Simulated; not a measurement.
# Eu2F4, PBE +U: a self-consistent calculation at fixed positions

Program: an electronic-structure code (development build), plane waves with its own PAW datasets. The cell is a known structure type with other elements put in, at an estimated volume. It was generated, and needn't be a real material.

## Input

Lengths are in Å, energies in eV and positions fractional. Keys for the starting density, mixing and convergence are left out.

```yaml
crystal:
  lattice:
    - [2.95237641, 2.95237641, 0.0]
    - [-2.95237641, 2.95237641, 0.0]
    - [0.0, 0.0, 5.90475281]
  atoms:
    - { symbol: Eu, position: [0.0, 0.0, 0.0], spin: 7.0 }
    - { symbol: Eu, position: [0.5, 0.5, 0.5], spin: 7.0 }
    - { symbol: F, position: [0.5, 0.0, 0.25] }
    - { symbol: F, position: [0.0, 0.5, 0.75] }
    - { symbol: F, position: [0.5, 0.0, 0.75] }
    - { symbol: F, position: [0.0, 0.5, 0.25] }
kpoints:
  mp_grid: { grid: [4, 4, 3], shift: [0.5, 0.5, 0.0] }
magnetization:
  spin_polarized: true
scf:
  occupations: { method: fermi_dirac }
  lower_state_search: full
hamiltonian:
  pseudopotentials: { kind: paw }
  xc: pbe
  hubbard:
    projectors: all-electron-ortho-atomic
    sites: [{ species: Eu, l: f, u_eff: 5.31 }]
basis:
  ecutwfc: 420
```

## Result

- Free energy: -20777.6803 eV per cell, -3462.9467 eV per atom (its zero depends on the PAW datasets)
- Energy extrapolated to zero smearing: -20777.6803 eV per cell
- Valence electrons: 62
- k-points at the start of the run: 24 (the crystal's symmetry wasn't imposed)
- Spin: collinear
- Total spin moment of the cell: about 0.0 μB

Electrons near each atom are the smooth valence density's integral over a sphere (radii in Å: Eu 1.40, F 0.96). The spheres may overlap, only waves up to 11 Å⁻¹ are summed, and the values aren't ionic charges. The spin moments are the program's own, from other spheres that don't overlap.

| Atom | Electrons | Spin moment, μB |
|---|---|---|
| Eu 1 | 14.84 | -6.80 |
| Eu 2 | 14.84 | 6.80 |
| F 3 | 6.71 | 0.00 |
| F 4 | 6.71 | 0.00 |
| F 5 | 6.71 | 0.00 |
| F 6 | 6.71 | 0.00 |

Long-wave Fourier components of the smooth valence density, as its integral over the cell times exp(-iG·r), in electrons:

| h k l | d, Å | Re | Im |
|---|---|---|---|
| 0 1 1 | 3.409 | 21.9 | 0.00 |
| 0 1 -1 | 3.409 | 21.9 | 0.00 |
| 1 0 1 | 3.409 | 21.9 | 0.00 |
| 1 0 -1 | 3.409 | 21.9 | 0.00 |
| 1 1 0 | 2.952 | -2.55 | 0.00 |
| 1 -1 0 | 2.952 | -2.55 | 0.00 |
| 0 0 2 | 2.952 | -2.55 | 0.00 |
| 0 2 0 | 2.088 | 29.8 | 0.00 |
| 2 0 0 | 2.088 | 29.8 | 0.00 |
| 1 1 2 | 2.088 | 29.8 | 0.00 |
| 1 1 -2 | 2.088 | 29.8 | 0.00 |
| 1 -1 2 | 2.088 | 29.8 | 0.00 |
| 1 -1 -2 | 2.088 | 29.8 | 0.00 |
| 1 2 1 | 1.780 | 9.92 | 0.00 |

This state isn't known to be the ground state.
